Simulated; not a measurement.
# Na2Ga2Te4, PBE: a self-consistent calculation at fixed positions

Program: an electronic-structure code (development build), plane waves with its own PAW datasets. The cell is a known structure type with other elements put in, then strained and with its atoms displaced. It was generated, and needn't be a real material.

## Input

Lengths are in Å, energies in eV and positions fractional. Keys for the starting density, mixing and convergence are left out.

```yaml
crystal:
  lattice:
    - [-4.026063, 4.316449, 3.701493]
    - [4.021469, -4.318796, 3.698919]
    - [4.001484, 4.294216, -3.704182]
  atoms:
    - { symbol: Na, position: [0.250932, 0.250539, 0.00078] }
    - { symbol: Na, position: [0.751824, 0.747136, 0.004162] }
    - { symbol: Ga, position: [0.753341, 0.246194, 0.500821] }
    - { symbol: Ga, position: [0.250396, 0.748271, 0.498953] }
    - { symbol: Te, position: [0.6778, 0.184374, 0.858584] }
    - { symbol: Te, position: [0.171868, 0.317422, 0.494882] }
    - { symbol: Te, position: [0.323493, 0.826937, 0.155744] }
    - { symbol: Te, position: [0.812798, 0.680032, 0.49674] }
kpoints:
  mp_grid: { grid: [3, 4, 3], shift: [0.0, 0.0, 0.5] }
magnetization:
  spin_polarized: false
scf:
  occupations: { method: fermi_dirac, width: 0.0447 }
  lower_state_search: "off"
hamiltonian:
  pseudopotentials: { kind: paw }
  xc: pbe
basis:
  ecutwfc: 420
```

## Result

- Free energy: -38462.9604 eV per cell, -4807.8701 eV per atom (its zero depends on the PAW datasets)
- Energy extrapolated to zero smearing: -38462.9603 eV per cell
- Valence electrons: 108
- k-points at the start of the run: 19
- Spin: not polarised

Electrons near each atom are the smooth valence density's integral over a sphere (radii in Å: Na 1.40, Ga 1.40, Te 1.40). The spheres may overlap, only waves up to 11 Å⁻¹ are summed, and the values aren't ionic charges.

| Atom | Electrons |
|---|---|
| Na 1 | 8.12 |
| Na 2 | 8.12 |
| Ga 3 | 11.78 |
| Ga 4 | 11.77 |
| Te 5 | 14.07 |
| Te 6 | 14.07 |
| Te 7 | 14.09 |
| Te 8 | 14.05 |

Long-wave Fourier components of the smooth valence density, as the integral over the cell of the density times exp(-iG·r), in electrons:

| h k l | d, Å | Re | Im |
|---|---|---|---|
| 1 -1 0 | 5.887 | -16.8 | 0.24 |
| 0 0 1 | 5.853 | -18.1 | -1.70 |
| 0 1 -1 | 5.614 | -1.79 | -0.36 |
| 1 0 0 | 5.611 | -0.12 | 0.62 |
| 1 0 -1 | 5.443 | 0.72 | 0.25 |
| 0 1 0 | 5.436 | 0.36 | -0.49 |
| 1 -1 1 | 4.305 | 6.55 | -1.88 |
| 1 -1 -1 | 4.011 | 6.30 | -1.87 |
| 1 1 -1 | 3.700 | 10.3 | 0.48 |
| 2 -1 0 | 3.382 | 29.1 | 2.06 |
| 1 -2 1 | 3.382 | 29.9 | 1.40 |
| 0 1 -2 | 3.371 | -29.4 | -0.73 |
| 1 0 1 | 3.368 | -29.4 | 0.33 |
| 2 -1 -1 | 3.271 | -28.1 | -1.88 |

This state isn't known to be the ground state.
